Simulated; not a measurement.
# UB2, r2SCAN: a self-consistent calculation at fixed positions

Program: an electronic-structure code (development build), plane waves with its own PAW datasets. The cell is a known structure type with other elements put in, at an estimated volume. It was generated, and needn't be a real material.

## Input

Lengths are in Å, energies in eV and positions fractional. Keys for the starting density, mixing and convergence are left out.

```yaml
crystal:
  lattice:
    - [3.341037, 0.0, 0.0]
    - [-1.670518, 2.893425, 0.0]
    - [0.0, 0.0, 4.512569]
  atoms:
    - { symbol: U, position: [0.0, 0.0, 0.0] }
    - { symbol: B, position: [0.3333, 0.6667, 0.4] }
    - { symbol: B, position: [0.6667, 0.3333, 0.6] }
kpoints:
  mp_grid: { grid: [6, 6, 4], shift: [0.0, 0.0, 0.0] }
magnetization:
  spin_polarized: false
scf:
  occupations: { method: cold, width: 0.0115 }
  lower_state_search: standard
hamiltonian:
  pseudopotentials: { kind: paw }
  xc: r2scan
basis:
  ecutwfc: 500
```

## Result

- Free energy: -14410.8651 eV per cell, -4803.6217 eV per atom (its zero depends on the PAW datasets)
- Energy extrapolated to zero smearing: -14410.8651 eV per cell
- Valence electrons: 20
- k-points at the start of the run: 47
- Spin: not polarised

Electrons near each atom are the smooth valence density's integral over a sphere (radii in Å: U 1.40, B 1.15). The spheres may overlap, only waves up to 11 Å⁻¹ are summed, and the values aren't ionic charges.

| Atom | Electrons |
|---|---|
| U 1 | 10.95 |
| B 2 | 2.63 |
| B 3 | 2.63 |

Long-wave Fourier components of the smooth valence density, as the integral over the cell of the density times exp(-iG·r), in electrons:

| h k l | d, Å | Re | Im |
|---|---|---|---|
| 0 0 1 | 4.513 | 5.49 | 0.00 |
| 0 1 0 | 2.893 | 3.72 | 0.00 |
| 1 0 0 | 2.893 | 3.72 | 0.00 |
| 1 -1 0 | 2.893 | 3.72 | 0.00 |
| 0 1 1 | 2.436 | 5.13 | 0.00 |
| 0 1 -1 | 2.436 | 3.22 | 0.00 |
| 1 0 1 | 2.436 | 3.22 | 0.00 |
| 1 0 -1 | 2.436 | 5.13 | 0.00 |
| 1 -1 1 | 2.436 | 5.13 | 0.00 |
| 1 -1 -1 | 2.436 | 3.22 | 0.00 |
| 0 0 2 | 2.256 | 3.13 | 0.00 |
| 0 1 2 | 1.779 | 0.91 | 0.00 |
| 0 1 -2 | 1.779 | 1.57 | 0.00 |
| 1 0 2 | 1.779 | 1.57 | 0.00 |

This state isn't known to be the ground state.
